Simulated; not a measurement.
# NdO2Ni, a composed functional: a self-consistent calculation at fixed positions

Program: an electronic-structure code (development build), plane waves with its own PAW datasets. The cell matches entry 1533724 of the Crystallography Open Database, at 1.034 times its volume per atom.

## Input

Lengths are in Å, energies in eV and positions fractional. Keys for the starting density, mixing and convergence are left out.

```yaml
crystal:
  lattice:
    - [3.96527962, 0.0, 0.0]
    - [0.0, 3.96527962, 0.0]
    - [0.0, 0.0, 3.31822139]
  atoms:
    - { symbol: Nd, position: [0.5, 0.5, 0.5], spin: 3.0 }
    - { symbol: O, position: [0.5, 0.0, 0.0] }
    - { symbol: O, position: [0.0, 0.5, 0.0] }
    - { symbol: Ni, position: [0.0, 0.0, 0.0], spin: -2.0 }
kpoints:
  mp_grid: { grid: [5, 5, 5], shift: [0, 0, 0] }
magnetization:
  spin_polarized: true
scf:
  occupations: { method: fermi_dirac }
hamiltonian:
  pseudopotentials: { kind: paw }
  xc: { exchange: pbesol, correlation: pbesol, exx: { coeff: 0.236 } }
basis:
  ecutwfc: 420
```

## Result

- Free energy: -14204.3915 eV per cell, -3551.0979 eV per atom (its zero depends on the PAW datasets)
- Energy extrapolated to zero smearing: -14204.3913 eV per cell
- Valence electrons: 44
- k-points at the start of the run: 18
- Spin: collinear
- Total spin moment of the cell: about 2.0 μB

Electrons near each atom are the smooth valence density's integral over a sphere (radii in Å: Nd 1.40, O 0.95, Ni 1.38). The spheres may overlap, only waves up to 11 Å⁻¹ are summed, and the values aren't ionic charges. The spin moments are the program's own, from other spheres that don't overlap.

| Atom | Electrons | Spin moment, μB |
|---|---|---|
| Nd 1 | 11.34 | 2.98 |
| O 2 | 5.72 | -0.08 |
| O 3 | 5.72 | -0.08 |
| Ni 4 | 18.01 | -1.05 |

Long-wave Fourier components of the smooth valence density, as its integral over the cell times exp(-iG·r), in electrons:

| h k l | d, Å | Re | Im |
|---|---|---|---|
| 0 1 0 | 3.965 | 6.54 | 0.00 |
| 1 0 0 | 3.965 | 6.54 | 0.00 |
| 0 0 1 | 3.318 | 16.4 | 0.00 |
| 1 1 0 | 2.804 | 10.5 | 0.00 |
| 1 -1 0 | 2.804 | 10.5 | 0.00 |
| 0 1 1 | 2.545 | 17.6 | 0.00 |
| 0 1 -1 | 2.545 | 17.6 | 0.00 |
| 1 0 1 | 2.545 | 17.6 | 0.00 |
| 1 0 -1 | 2.545 | 17.6 | 0.00 |
| 1 1 1 | 2.142 | 0.78 | 0.00 |
| 1 1 -1 | 2.142 | 0.78 | 0.00 |
| 1 -1 1 | 2.142 | 0.77 | 0.00 |
| 1 -1 -1 | 2.142 | 0.77 | 0.00 |
| 0 2 0 | 1.983 | 19.6 | 0.00 |

This state isn't known to be the ground state. An open f shell has many self-consistent states, and a run often ends in a higher one.
